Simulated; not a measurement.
# O4Cs4Cu4, PBE +U: a self-consistent calculation at fixed positions

Program: an electronic-structure code (development build), plane waves with its own PAW datasets. The cell matches entry 1536681 of the Crystallography Open Database, at 1.025 times its volume per atom.

## Input

Lengths are in Å, energies in eV and positions fractional. Keys for the starting density, mixing and convergence are left out.

```yaml
crystal:
  lattice:
    - [-5.12812048, -5.16139378, 2.97392673]
    - [-5.12812048, 5.16139378, -2.97392673]
    - [0.0, 5.16139378, 2.97392673]
  atoms:
    - { symbol: O, position: [0.44185, 0.30815, 0.8679] }
    - { symbol: O, position: [0.94185, 0.80815, 0.8679] }
    - { symbol: O, position: [0.05895, 0.19105, 0.1337] }
    - { symbol: O, position: [0.55895, 0.69105, 0.1337] }
    - { symbol: Cs, position: [0.21125, 0.53875, 0.3275] }
    - { symbol: Cs, position: [0.71125, 0.03875, 0.3275] }
    - { symbol: Cs, position: [0.28875, 0.96125, 0.6725] }
    - { symbol: Cs, position: [0.78875, 0.46125, 0.6725] }
    - { symbol: Cu, position: [0.0031, 0.9969, 0.0062] }
    - { symbol: Cu, position: [0.5031, 0.4969, 0.0062] }
    - { symbol: Cu, position: [0.2531, 0.2469, 0.0062] }
    - { symbol: Cu, position: [0.7531, 0.7469, 0.0062] }
kpoints:
  mp_grid: { grid: [3, 3, 4], shift: [0.0, 0.0, 0.5] }
magnetization:
  spin_polarized: true
scf:
  occupations: { method: fermi_dirac }
hamiltonian:
  pseudopotentials: { kind: paw }
  xc: pbe
  hubbard:
    projectors: all-electron-ortho-atomic
    sites: [{ species: Cu, l: d, u_eff: 3.63 }]
basis:
  ecutwfc: 420
```

## Result

- Free energy: -51452.9730 eV per cell, -4287.7478 eV per atom (its zero depends on the PAW datasets)
- Energy extrapolated to zero smearing: -51452.9729 eV per cell
- Valence electrons: 136
- k-points at the start of the run: 12
- Spin: collinear, with every site's spin moment under 0.01 μB

Electrons near each atom are the smooth valence density's integral over a sphere (radii in Å: O 0.95, Cs 1.40, Cu 1.40). The spheres may overlap, only waves up to 11 Å⁻¹ are summed, and the values aren't ionic charges.

| Atom | Electrons |
|---|---|
| O 1 | 5.59 |
| O 2 | 5.59 |
| O 3 | 5.59 |
| O 4 | 5.59 |
| Cs 5 | 6.71 |
| Cs 6 | 6.71 |
| Cs 7 | 6.71 |
| Cs 8 | 6.71 |
| Cu 9 | 19.01 |
| Cu 10 | 19.01 |
| Cu 11 | 19.01 |
| Cu 12 | 19.01 |

Long-wave Fourier components of the smooth valence density, as the integral over the cell of the density times exp(-iG·r), in electrons:

| h k l | d, Å | Re | Im |
|---|---|---|---|
| 1 -1 -1 | 5.161 | 52.9 | 0.00 |
| 0 0 1 | 5.154 | 72.8 | -2.76 |
| 1 -1 0 | 5.154 | 72.8 | -2.76 |
| 2 0 -1 | 3.638 | 34.0 | 0.00 |
| 0 2 1 | 3.638 | -34.0 | 0.00 |
| 1 1 1 | 3.635 | -0.22 | 0.07 |
| 1 1 -1 | 3.635 | 0.22 | 0.07 |
| 2 0 0 | 3.635 | 0.22 | -0.07 |
| 0 2 0 | 3.635 | -0.22 | -0.07 |
| 1 -1 -2 | 2.978 | 55.1 | 2.19 |
| 2 -2 -1 | 2.978 | 55.1 | -2.19 |
| 1 -1 1 | 2.974 | 87.2 | -4.70 |
| 2 -2 -2 | 2.581 | 35.3 | 0.00 |
| 0 0 2 | 2.577 | 47.4 | -4.17 |

This state isn't known to be the ground state.
